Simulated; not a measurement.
# AlSn7O16, PBE: a self-consistent calculation at fixed positions

Program: an electronic-structure code (development build), plane waves with its own PAW datasets. The cell is a crystal's, with a point defect. It was generated, and needn't be a real material.

## Input

Lengths are in Å, energies in eV and positions fractional. Keys for the starting density, mixing and convergence are left out.

```yaml
crystal:
  lattice:
    - [4.7443522, 4.7443522, 0.0]
    - [-4.7443522, 4.7443522, 0.0]
    - [0.0, 0.0, 6.26254491]
  atoms:
    - { symbol: Al, position: [0.0, 0.0, 0.0] }
    - { symbol: Sn, position: [0.0, 0.0, 0.5] }
    - { symbol: Sn, position: [0.5, 0.5, 0.0] }
    - { symbol: Sn, position: [0.5, 0.5, 0.5] }
    - { symbol: Sn, position: [0.5, 0.0, 0.25] }
    - { symbol: Sn, position: [0.5, 0.0, 0.75] }
    - { symbol: Sn, position: [0.0, 0.5, 0.25] }
    - { symbol: Sn, position: [0.0, 0.5, 0.75] }
    - { symbol: O, position: [0.311425652, 0.0, 0.0], spin: 0.1667 }
    - { symbol: O, position: [0.304, 0.0, 0.5] }
    - { symbol: O, position: [0.804, 0.5, 0.0] }
    - { symbol: O, position: [0.804, 0.5, 0.5] }
    - { symbol: O, position: [0.688574348, 0.0, 0.0], spin: 0.1667 }
    - { symbol: O, position: [0.696, 0.0, 0.5] }
    - { symbol: O, position: [0.196, 0.5, 0.0] }
    - { symbol: O, position: [0.196, 0.5, 0.5] }
    - { symbol: O, position: [0.5, 0.696, 0.25] }
    - { symbol: O, position: [0.5, 0.696, 0.75] }
    - { symbol: O, position: [0.0, 0.200775978, 0.256091808], spin: 0.1667 }
    - { symbol: O, position: [0.0, 0.200775978, 0.743908192], spin: 0.1667 }
    - { symbol: O, position: [0.5, 0.304, 0.25] }
    - { symbol: O, position: [0.5, 0.304, 0.75] }
    - { symbol: O, position: [0.0, 0.799224022, 0.256091808], spin: 0.1667 }
    - { symbol: O, position: [0.0, 0.799224022, 0.743908192], spin: 0.1667 }
kpoints:
  mp_grid: { grid: [3, 3, 3], shift: [0.0, 0.0, 0.5] }
magnetization:
  spin_polarized: true
scf:
  occupations: { method: fermi_dirac }
hamiltonian:
  pseudopotentials: { kind: paw }
  xc: pbe
basis:
  ecutwfc: 420
```

## Result

- Free energy: -51784.8590 eV per cell, -2157.7025 eV per atom (its zero depends on the PAW datasets)
- Energy extrapolated to zero smearing: -51784.7583 eV per cell
- Valence electrons: 197
- k-points at the start of the run: 8
- Spin: collinear, with every site's spin moment under 0.01 μB

Electrons near each atom are the smooth valence density's integral over a sphere (radii in Å: Al 1.40, Sn 1.40, O 0.95). The spheres may overlap, only waves up to 11 Å⁻¹ are summed, and the values aren't ionic charges.

| Atom | Electrons |
|---|---|
| Al 1 | 2.30 |
| Sn 2 | 12.84 |
| Sn 3 | 12.82 |
| Sn 4 | 12.83 |
| Sn 5 | 12.89 |
| Sn 6 | 12.89 |
| Sn 7 | 12.89 |
| Sn 8 | 12.89 |
| O 9 | 5.75 |
| O 10 | 5.79 |
| O 11 | 5.79 |
| O 12 | 5.79 |
| O 13 | 5.75 |
| O 14 | 5.79 |
| O 15 | 5.79 |
| O 16 | 5.79 |
| O 17 | 5.79 |
| O 18 | 5.79 |
| O 19 | 5.74 |
| O 20 | 5.74 |
| O 21 | 5.79 |
| O 22 | 5.79 |
| O 23 | 5.74 |
| O 24 | 5.74 |

Long-wave Fourier components of the smooth valence density, as its integral over the cell times exp(-iG·r), in electrons:

| h k l | d, Å | Re | Im |
|---|---|---|---|
| 0 1 0 | 6.710 | -10.7 | 0.00 |
| 1 0 0 | 6.710 | -10.5 | 0.00 |
| 0 0 1 | 6.263 | -10.8 | 0.00 |
| 1 1 0 | 4.744 | -10.4 | 0.00 |
| 1 -1 0 | 4.744 | -10.4 | 0.00 |
| 0 1 1 | 4.578 | -9.44 | 0.00 |
| 0 1 -1 | 4.578 | -9.44 | 0.00 |
| 1 0 1 | 4.578 | -10.5 | 0.00 |
| 1 0 -1 | 4.578 | -10.5 | 0.00 |
| 1 1 1 | 3.782 | -9.30 | 0.00 |
| 1 1 -1 | 3.782 | -9.30 | 0.00 |
| 1 -1 1 | 3.782 | -9.30 | 0.00 |
| 1 -1 -1 | 3.782 | -9.30 | 0.00 |
| 0 2 0 | 3.355 | 69.3 | 0.00 |

This state isn't known to be the ground state.
